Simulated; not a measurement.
# Bi2Te2Se, PBE: a self-consistent calculation at fixed positions

Program: an electronic-structure code (development build), plane waves with its own PAW datasets. The cell is a known structure type with other elements put in, then strained and with its atoms displaced. It was generated, and needn't be a real material.

## Input

Lengths are in Å, energies in eV and positions fractional. Keys for the starting density, mixing and convergence are left out.

```yaml
crystal:
  lattice:
    - [0.812164, -4.17634, -0.008914]
    - [0.965032, -1.967546, -3.807664]
    - [9.652635, 4.433361, -0.262973]
  atoms:
    - { symbol: Bi, position: [0.811124, 0.591182, 0.186754] }
    - { symbol: Bi, position: [0.224806, 0.393622, 0.833148] }
    - { symbol: Te, position: [0.615814, 0.202488, 0.369116] }
    - { symbol: Te, position: [0.419945, 0.769441, 0.634777] }
    - { symbol: Se, position: [0.005614, 0.980505, 0.011004] }
kpoints:
  mp_grid: { grid: [5, 5, 2], shift: [0.0, 0.0, 0.0] }
magnetization:
  spin_polarized: false
scf:
  occupations: { method: gaussian, width: 0.014 }
  lower_state_search: "off"
hamiltonian:
  pseudopotentials: { kind: paw }
  xc: pbe
basis:
  ecutwfc: 420
```

## Result

- Free energy: -44223.1981 eV per cell, -8844.6396 eV per atom (its zero depends on the PAW datasets)
- Energy extrapolated to zero smearing: -44223.1981 eV per cell
- Valence electrons: 78
- k-points at the start of the run: 26
- Spin: not polarised

Electrons near each atom are the smooth valence density's integral over a sphere (radii in Å: Bi 1.40, Te 1.40, Se 1.40). The spheres may overlap, only waves up to 11 Å⁻¹ are summed, and the values aren't ionic charges.

| Atom | Electrons |
|---|---|
| Bi 1 | 12.66 |
| Bi 2 | 12.62 |
| Te 3 | 14.01 |
| Te 4 | 13.97 |
| Se 5 | 14.95 |

Long-wave Fourier components of the smooth valence density, as its integral over the cell times exp(-iG·r), in electrons:

| h k l | d, Å | Re | Im |
|---|---|---|---|
| 0 0 1 | 10.167 | 7.38 | -1.58 |
| 0 0 2 | 5.083 | -2.82 | -0.13 |
| 0 1 0 | 3.787 | 1.23 | 1.16 |
| 0 1 1 | 3.770 | -3.75 | -0.83 |
| 1 0 -1 | 3.717 | 0.75 | 0.86 |
| 1 1 0 | 3.690 | 6.10 | 1.82 |
| 1 1 -1 | 3.622 | -4.47 | 2.11 |
| 1 0 0 | 3.566 | -0.48 | 1.00 |
| 1 0 -2 | 3.420 | 8.82 | -0.19 |
| 0 0 3 | 3.389 | 11.2 | 0.20 |
| 0 1 -1 | 3.362 | 8.09 | 1.74 |
| 1 1 1 | 3.334 | 4.51 | 1.91 |
| 0 1 2 | 3.328 | 47.5 | -0.22 |
| 1 1 -2 | 3.188 | 44.4 | 3.51 |

This state isn't known to be the ground state.
